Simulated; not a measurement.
# Mo2Se4, a composed functional: a self-consistent calculation at fixed positions

Program: an electronic-structure code (development build), plane waves with its own PAW datasets. The cell is a known structure type with other elements put in, at an estimated volume. It was generated, and needn't be a real material.

## Input

Lengths are in Å, energies in eV and positions fractional. Keys for the starting density, mixing and convergence are left out.

```yaml
crystal:
  lattice:
    - [1.665268, 2.884325, 0.0]
    - [-1.665268, 2.884325, 0.0]
    - [0.0, 0.0, 13.216139]
  atoms:
    - { symbol: Mo, position: [0.3333, 0.3334, 0.25] }
    - { symbol: Mo, position: [0.6666, 0.6667, 0.75] }
    - { symbol: Se, position: [0.3333, 0.3334, 0.625] }
    - { symbol: Se, position: [0.6666, 0.6667, 0.125] }
    - { symbol: Se, position: [0.3333, 0.3334, 0.875] }
    - { symbol: Se, position: [0.6667, 0.6667, 0.375] }
kpoints:
  mp_grid: { grid: [4, 4, 1], shift: [0, 0, 0] }
magnetization:
  spin_polarized: false
scf:
  occupations: { method: fermi_dirac, width: 0.0386 }
hamiltonian:
  pseudopotentials: { kind: paw }
  xc: { preset: r2scan0, exx: 0.135 }
basis:
  ecutwfc: 500
```

## Result

The hybrid ran on the mesh above. Its free energy and density were then corrected to a 6×6×2 mesh, by adding the change that an r2SCAN run showed between the two meshes.

- Free energy: -31849.2713 eV per cell, -5308.2119 eV per atom (its zero depends on the PAW datasets)
- Valence electrons: 92
- k-points at the start of the run: 10
- Spin: not polarised

Electrons near each atom are the smooth valence density's integral over a sphere (radii in Å: Mo 1.40, Se 1.40). The spheres may overlap, only waves up to 11 Å⁻¹ are summed, and the values aren't ionic charges.

| Atom | Electrons |
|---|---|
| Mo 1 | 12.78 |
| Mo 2 | 12.78 |
| Se 3 | 15.18 |
| Se 4 | 15.18 |
| Se 5 | 15.18 |
| Se 6 | 15.18 |

Long-wave Fourier components of the smooth valence density, as its integral over the cell times exp(-iG·r), in electrons:

| h k l | d, Å | Re | Im |
|---|---|---|---|
| 0 0 2 | 6.608 | -24.3 | 0.00 |
| 0 0 4 | 3.304 | -29.2 | 0.00 |
| 0 1 0 | 2.884 | -28.6 | 0.01 |
| 1 0 0 | 2.884 | -28.6 | -0.01 |
| 1 1 0 | 2.884 | -28.6 | 0.00 |
| 0 1 1 | 2.818 | 13.2 | 0.00 |
| 0 1 -1 | 2.818 | -13.2 | 0.00 |
| 1 0 1 | 2.818 | 13.2 | 0.00 |
| 1 0 -1 | 2.818 | -13.2 | 0.00 |
| 1 1 1 | 2.818 | -13.2 | 0.00 |
| 1 1 -1 | 2.818 | 13.2 | -0.01 |
| 0 1 2 | 2.643 | 6.57 | 0.00 |
| 0 1 -2 | 2.643 | 6.57 | 0.00 |
| 1 0 2 | 2.643 | 6.57 | 0.01 |

This state isn't known to be the ground state.
